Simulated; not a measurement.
# SeLu, PBE: a self-consistent calculation at fixed positions

Program: an electronic-structure code (development build), plane waves with its own PAW datasets. The cell is a known structure type with other elements put in, at an estimated volume. It was generated, and needn't be a real material.

## Input

Lengths are in Å, energies in eV and positions fractional. Keys for the starting density, mixing and convergence are left out.

```yaml
crystal:
  lattice:
    - [0.0, 2.763486, 2.763486]
    - [2.763486, 0.0, 2.763486]
    - [2.763486, 2.763486, 0.0]
  atoms:
    - { symbol: Se, position: [0.5, 0.5, 0.5] }
    - { symbol: Lu, position: [0.0, 0.0, 0.0] }
kpoints:
  mp_grid: { grid: [6, 6, 6], shift: [0.0, 0.0, 0.0] }
magnetization:
  spin_polarized: false
scf:
  occupations: { method: fermi_dirac }
  lower_state_search: "off"
hamiltonian:
  pseudopotentials: { kind: paw }
  xc: pbe
basis:
  ecutwfc: 420
```

## Result

- Free energy: -20204.5308 eV per cell, -10102.2654 eV per atom (its zero depends on the PAW datasets)
- Energy extrapolated to zero smearing: -20204.5204 eV per cell
- Valence electrons: 41
- k-points at the start of the run: 16
- Spin: not polarised

Electrons near each atom are the smooth valence density's integral over a sphere (radii in Å: Se 1.40, Lu 1.40). The spheres may overlap, only waves up to 11 Å⁻¹ are summed, and the values aren't ionic charges.

| Atom | Electrons |
|---|---|
| Se 1 | 15.33 |
| Lu 2 | 23.00 |

Long-wave Fourier components of the smooth valence density, as its integral over the cell times exp(-iG·r), in electrons:

| h k l | d, Å | Re | Im |
|---|---|---|---|
| 0 0 1 | 3.191 | 6.45 | 0.00 |
| 0 1 0 | 3.191 | 6.45 | 0.00 |
| 1 0 0 | 3.191 | 6.45 | 0.00 |
| 1 1 1 | 3.191 | 6.45 | 0.00 |
| 0 1 1 | 2.764 | 26.6 | 0.00 |
| 1 0 1 | 2.764 | 26.6 | 0.00 |
| 1 1 0 | 2.764 | 26.6 | 0.00 |
| 0 1 -1 | 1.954 | 19.8 | 0.00 |
| 1 0 -1 | 1.954 | 19.8 | 0.00 |
| 1 1 2 | 1.954 | 19.8 | 0.00 |
| 1 2 1 | 1.954 | 19.8 | 0.00 |
| 1 -1 0 | 1.954 | 19.8 | 0.00 |
| 2 1 1 | 1.954 | 19.8 | 0.00 |
| 0 1 2 | 1.666 | 3.74 | 0.00 |

This state isn't known to be the ground state.
